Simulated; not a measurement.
# V2F6, r2SCAN: a self-consistent calculation at fixed positions

Program: an electronic-structure code (development build), plane waves with its own PAW datasets. The cell is a known structure type with other elements put in, at an estimated volume. It was generated, and needn't be a real material.

## Input

Lengths are in Å, energies in eV and positions fractional. Keys for the starting density, mixing and convergence are left out.

```yaml
crystal:
  lattice:
    - [2.487114, 4.307806, 0.0]
    - [-2.487114, 4.307806, 0.0]
    - [0.0, -2.871871, 4.394066]
  atoms:
    - { symbol: V, position: [0.0, 0.0, 0.0] }
    - { symbol: V, position: [0.5, 0.5, 0.5] }
    - { symbol: F, position: [0.8653, 0.6347, 0.75] }
    - { symbol: F, position: [0.25, 0.8653, 0.75] }
    - { symbol: F, position: [0.6347, 0.25, 0.75] }
    - { symbol: F, position: [0.1347, 0.3653, 0.25] }
    - { symbol: F, position: [0.75, 0.1347, 0.25] }
    - { symbol: F, position: [0.3653, 0.75, 0.25] }
kpoints:
  mp_grid: { grid: [5, 5, 4], shift: [0.5, 0.5, 0.0] }
magnetization:
  spin_polarized: false
scf:
  occupations: { method: fermi_dirac }
  lower_state_search: "off"
hamiltonian:
  pseudopotentials: { kind: paw }
  xc: r2scan
basis:
  ecutwfc: 500
```

## Result

- Free energy: -10699.0763 eV per cell, -1337.3845 eV per atom (its zero depends on the PAW datasets)
- Energy extrapolated to zero smearing: -10698.9086 eV per cell
- Valence electrons: 68
- k-points at the start of the run: 33
- Spin: not polarised

Electrons near each atom are the smooth valence density's integral over a sphere (radii in Å: V 1.40, F 0.96). The spheres may overlap, only waves up to 11 Å⁻¹ are summed, and the values aren't ionic charges.

| Atom | Electrons |
|---|---|
| V 1 | 13.32 |
| V 2 | 13.32 |
| F 3 | 6.80 |
| F 4 | 6.80 |
| F 5 | 6.80 |
| F 6 | 6.80 |
| F 7 | 6.80 |
| F 8 | 6.80 |

Long-wave Fourier components of the smooth valence density, as its integral over the cell times exp(-iG·r), in electrons:

| h k l | d, Å | Re | Im |
|---|---|---|---|
| 0 1 -1 | 3.606 | 24.1 | 0.00 |
| 1 0 -1 | 3.606 | 24.1 | 0.00 |
| 1 1 0 | 3.606 | 24.1 | 0.00 |
| 1 1 -2 | 2.618 | 9.80 | 0.00 |
| 0 1 1 | 2.618 | 9.80 | 0.00 |
| 1 0 1 | 2.618 | 9.80 | 0.00 |
| 1 2 -1 | 2.487 | 0.87 | 0.00 |
| 2 1 -1 | 2.487 | 0.87 | 0.00 |
| 1 -1 0 | 2.487 | 0.87 | 0.00 |
| 0 0 2 | 2.197 | -13.7 | 0.00 |
| 1 2 -2 | 2.164 | -20.1 | 0.00 |
| 2 1 -2 | 2.164 | 20.1 | 0.00 |
| 1 2 0 | 2.164 | 20.1 | 0.00 |
| 1 -1 1 | 2.164 | 20.1 | 0.00 |

This state isn't known to be the ground state.
